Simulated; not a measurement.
# Cr4O8Na2, PBE +U: a self-consistent calculation at fixed positions

Program: an electronic-structure code (development build), plane waves with its own PAW datasets. The cell is a known structure type with other elements put in, at an estimated volume. It was generated, and needn't be a real material.

## Input

Lengths are in Å, energies in eV and positions fractional. Keys for the starting density, mixing and convergence are left out.

```yaml
crystal:
  lattice:
    - [0.0, 5.64831559, 0.0]
    - [4.05763963, -2.82415729, 4.22266598]
    - [2.51961514, 0.0, -4.22266598]
  atoms:
    - { symbol: Cr, position: [0.6153, 0.4974, 0.2698] }
    - { symbol: Cr, position: [0.1179, 0.5026, 0.2302] }
    - { symbol: Cr, position: [0.3847, 0.5026, 0.7302] }
    - { symbol: Cr, position: [0.8821, 0.4974, 0.7698] }
    - { symbol: O, position: [0.4762, 0.7044, 0.4824] }
    - { symbol: O, position: [0.7718, 0.2956, 0.0176] }
    - { symbol: O, position: [0.5238, 0.2956, 0.5176] }
    - { symbol: O, position: [0.2282, 0.7044, 0.9824] }
    - { symbol: O, position: [0.2894, 0.3228, 0.0318] }
    - { symbol: O, position: [0.9666, 0.6772, 0.4682] }
    - { symbol: O, position: [0.7106, 0.6772, 0.9682] }
    - { symbol: O, position: [0.0334, 0.3228, 0.5318] }
    - { symbol: Na, position: [0.301, 0.0, 0.75] }
    - { symbol: Na, position: [0.699, 0.0, 0.25] }
kpoints:
  mp_grid: { grid: [4, 3, 4], shift: [0.5, 0.5, 0.0] }
magnetization:
  spin_polarized: true
scf:
  occupations: { method: fermi_dirac, width: 0.1189 }
hamiltonian:
  pseudopotentials: { kind: paw }
  xc: pbe
  hubbard:
    projectors: all-electron-ortho-atomic
    sites: [{ species: Cr, l: d, u_eff: 4.86 }]
basis:
  ecutwfc: 420
```

## Result

- Free energy: -21015.7794 eV per cell, -1501.1271 eV per atom (its zero depends on the PAW datasets)
- Energy extrapolated to zero smearing: -21015.6536 eV per cell
- Valence electrons: 122
- k-points at the start of the run: 24
- Spin: collinear
- Total spin moment of the cell: about 10.0 μB

Electrons near each atom are the smooth valence density's integral over a sphere (radii in Å: Cr 1.40, O 0.95, Na 1.40). The spheres may overlap, only waves up to 11 Å⁻¹ are summed, and the values aren't ionic charges. The spin moments are the program's own, from other spheres that don't overlap.

| Atom | Electrons | Spin moment, μB |
|---|---|---|
| Cr 1 | 14.47 | 2.25 |
| Cr 2 | 14.47 | 2.25 |
| Cr 3 | 14.47 | 2.25 |
| Cr 4 | 14.47 | 2.25 |
| O 5 | 5.73 | -0.15 |
| O 6 | 5.73 | -0.15 |
| O 7 | 5.73 | -0.15 |
| O 8 | 5.73 | -0.15 |
| O 9 | 5.76 | -0.15 |
| O 10 | 5.76 | -0.15 |
| O 11 | 5.76 | -0.15 |
| O 12 | 5.76 | -0.15 |
| Na 13 | 8.44 | 0.00 |
| Na 14 | 8.44 | 0.00 |

Long-wave Fourier components of the smooth valence density, as its integral over the cell times exp(-iG·r), in electrons:

| h k l | d, Å | Re | Im |
|---|---|---|---|
| 0 1 0 | 5.648 | -48.5 | 0.00 |
| 1 -1 0 | 5.052 | -6.45 | 0.00 |
| 1 0 0 | 5.052 | -6.45 | 0.00 |
| 1 0 -1 | 3.682 | -9.79 | 0.00 |
| 1 -1 1 | 3.682 | 9.79 | 0.00 |
| 1 -1 -1 | 3.270 | -15.1 | 0.00 |
| 1 0 1 | 3.270 | 15.1 | 0.00 |
| 1 1 0 | 3.133 | -4.12 | 0.00 |
| 1 -2 0 | 3.133 | -4.12 | 0.00 |
| 1 1 -1 | 2.927 | -14.7 | 0.00 |
| 1 -2 1 | 2.927 | 14.7 | 0.00 |
| 2 -1 0 | 2.824 | -14.7 | 0.00 |
| 0 2 0 | 2.824 | 23.5 | 0.00 |
| 2 -2 0 | 2.526 | -6.25 | 0.00 |

This state isn't known to be the ground state.
